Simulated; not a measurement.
# Ir3O8ClPb4, LDA: a self-consistent calculation at fixed positions

Program: an electronic-structure code (development build), plane waves with its own PAW datasets. The cell is a known structure type with other elements put in, then strained and with its atoms displaced. It was generated, and needn't be a real material.

## Input

Lengths are in Å, energies in eV and positions fractional. Keys for the starting density, mixing and convergence are left out.

```yaml
crystal:
  lattice:
    - [4.195627, 0.028834, -0.098831]
    - [0.028834, 3.91509, -0.140491]
    - [-0.386438, -0.549332, 15.141866]
  atoms:
    - { symbol: Ir, position: [0.019625, 0.955203, 0.496611] }
    - { symbol: O, position: [0.993234, 0.518371, 0.496084] }
    - { symbol: O, position: [0.517001, 0.971137, 0.480977] }
    - { symbol: Cl, position: [0.99709, 0.945163, 0.999522] }
    - { symbol: Pb, position: [0.481704, 0.520137, 0.120967] }
    - { symbol: Pb, position: [0.472855, 0.48717, 0.883512] }
    - { symbol: Pb, position: [0.491227, 0.505191, 0.371947] }
    - { symbol: Pb, position: [0.488692, 0.5591, 0.627002] }
    - { symbol: Ir, position: [0.020039, 0.977234, 0.252333] }
    - { symbol: Ir, position: [0.03426, 0.969899, 0.762102] }
    - { symbol: O, position: [0.982177, 0.988111, 0.370525] }
    - { symbol: O, position: [0.975689, 0.995069, 0.639053] }
    - { symbol: O, position: [0.001291, 0.528918, 0.203483] }
    - { symbol: O, position: [0.472876, 0.033059, 0.215738] }
    - { symbol: O, position: [0.00503, 0.501605, 0.790664] }
    - { symbol: O, position: [0.525651, 0.969201, 0.780131] }
kpoints:
  mp_grid: { grid: [4, 5, 2], shift: [0.5, 0.5, 0.0] }
magnetization:
  spin_polarized: false
scf:
  occupations: { method: gaussian, width: 0.0427 }
  lower_state_search: "off"
hamiltonian:
  pseudopotentials: { kind: paw }
  xc: lda
basis:
  ecutwfc: 420
```

## Result

- Free energy: -86872.4003 eV per cell, -5429.5250 eV per atom (its zero depends on the PAW datasets)
- Energy extrapolated to zero smearing: -86872.3949 eV per cell
- Valence electrons: 162
- k-points at the start of the run: 20
- Spin: not polarised

Electrons near each atom are the smooth valence density's integral over a sphere (radii in Å: Ir 1.40, O 0.95, Cl 1.28, Pb 1.40). The spheres may overlap, only waves up to 11 Å⁻¹ are summed, and the values aren't ionic charges.

| Atom | Electrons |
|---|---|
| Ir 1 | 16.76 |
| O 2 | 5.83 |
| O 3 | 5.59 |
| Cl 4 | 6.12 |
| Pb 5 | 11.89 |
| Pb 6 | 11.86 |
| Pb 7 | 11.85 |
| Pb 8 | 11.76 |
| Ir 9 | 16.55 |
| Ir 10 | 16.41 |
| O 11 | 5.80 |
| O 12 | 5.64 |
| O 13 | 5.66 |
| O 14 | 5.57 |
| O 15 | 5.67 |
| O 16 | 5.58 |

Long-wave Fourier components of the smooth valence density, as its integral over the cell times exp(-iG·r), in electrons:

| h k l | d, Å | Re | Im |
|---|---|---|---|
| 0 0 1 | 15.100 | -21.8 | -1.24 |
| 0 0 2 | 7.550 | -18.1 | 4.48 |
| 0 0 3 | 5.033 | -23.8 | -3.54 |
| 1 0 0 | 4.191 | 13.9 | -7.82 |
| 1 0 -1 | 4.090 | -13.2 | -2.05 |
| 1 0 1 | 3.989 | -13.4 | -0.82 |
| 0 1 0 | 3.907 | 13.3 | 15.8 |
| 0 1 -1 | 3.850 | -12.6 | -5.38 |
| 0 0 4 | 3.775 | 14.6 | 2.15 |
| 1 0 -2 | 3.742 | -8.47 | 1.48 |
| 0 1 1 | 3.719 | -16.8 | -5.36 |
| 1 0 2 | 3.592 | -7.69 | 4.79 |
| 0 1 -2 | 3.576 | -13.4 | -1.51 |
| 0 1 2 | 3.373 | -6.54 | 4.11 |

This state isn't known to be the ground state.
